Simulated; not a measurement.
# Ag3NIn, PBE: a self-consistent calculation at fixed positions

Program: an electronic-structure code (development build), plane waves with its own PAW datasets. The cell is a known structure type with other elements put in, then strained and with its atoms displaced. It was generated, and needn't be a real material.

## Input

Lengths are in Å, energies in eV and positions fractional. Keys for the starting density, mixing and convergence are left out.

```yaml
crystal:
  lattice:
    - [4.408427, -0.002743, -0.000134]
    - [-0.002743, 4.398209, 0.009914]
    - [-0.000134, 0.009914, 4.420373]
  atoms:
    - { symbol: Ag, position: [0.490586, 0.502446, 0.033226] }
    - { symbol: Ag, position: [0.000179, 0.513389, 0.495604] }
    - { symbol: Ag, position: [0.513144, 0.014675, 0.479503] }
    - { symbol: "N", position: [0.507823, 0.483298, 0.529676] }
    - { symbol: In, position: [0.988916, 0.006352, 0.985581] }
kpoints:
  mp_grid: { grid: [4, 4, 4], shift: [0.0, 0.5, 0.0] }
magnetization:
  spin_polarized: false
scf:
  occupations: { method: fermi_dirac }
  lower_state_search: "off"
hamiltonian:
  pseudopotentials: { kind: paw }
  xc: pbe
basis:
  ecutwfc: 420
```

## Result

- Free energy: -28750.5511 eV per cell, -5750.1102 eV per atom (its zero depends on the PAW datasets)
- Energy extrapolated to zero smearing: -28750.5168 eV per cell
- Valence electrons: 75
- k-points at the start of the run: 32
- Spin: not polarised

Electrons near each atom are the smooth valence density's integral over a sphere (radii in Å: Ag 1.40, N 1.02, In 1.40). The spheres may overlap, only waves up to 11 Å⁻¹ are summed, and the values aren't ionic charges.

| Atom | Electrons |
|---|---|
| Ag 1 | 18.13 |
| Ag 2 | 18.13 |
| Ag 3 | 18.16 |
| N 4 | 4.74 |
| In 5 | 11.40 |

Long-wave Fourier components of the smooth valence density, as its integral over the cell times exp(-iG·r), in electrons:

| h k l | d, Å | Re | Im |
|---|---|---|---|
| 0 0 1 | 4.420 | -10.0 | -3.98 |
| 1 0 0 | 4.408 | -9.80 | 1.23 |
| 0 1 0 | 4.398 | -9.88 | -0.70 |
| 0 1 1 | 3.125 | -1.45 | 1.77 |
| 1 0 -1 | 3.122 | -1.60 | -5.48 |
| 1 0 1 | 3.121 | -1.80 | 2.61 |
| 1 -1 0 | 3.115 | -1.82 | 0.09 |
| 1 1 0 | 3.112 | -1.52 | 4.35 |
| 0 1 -1 | 3.111 | -1.47 | -1.10 |
| 1 -1 -1 | 2.550 | 36.1 | 2.39 |
| 1 1 1 | 2.548 | 36.4 | -1.80 |
| 1 -1 1 | 2.543 | 36.3 | 3.51 |
| 1 1 -1 | 2.541 | 35.6 | -2.88 |
| 0 0 2 | 2.210 | 34.9 | -0.83 |

This state isn't known to be the ground state.
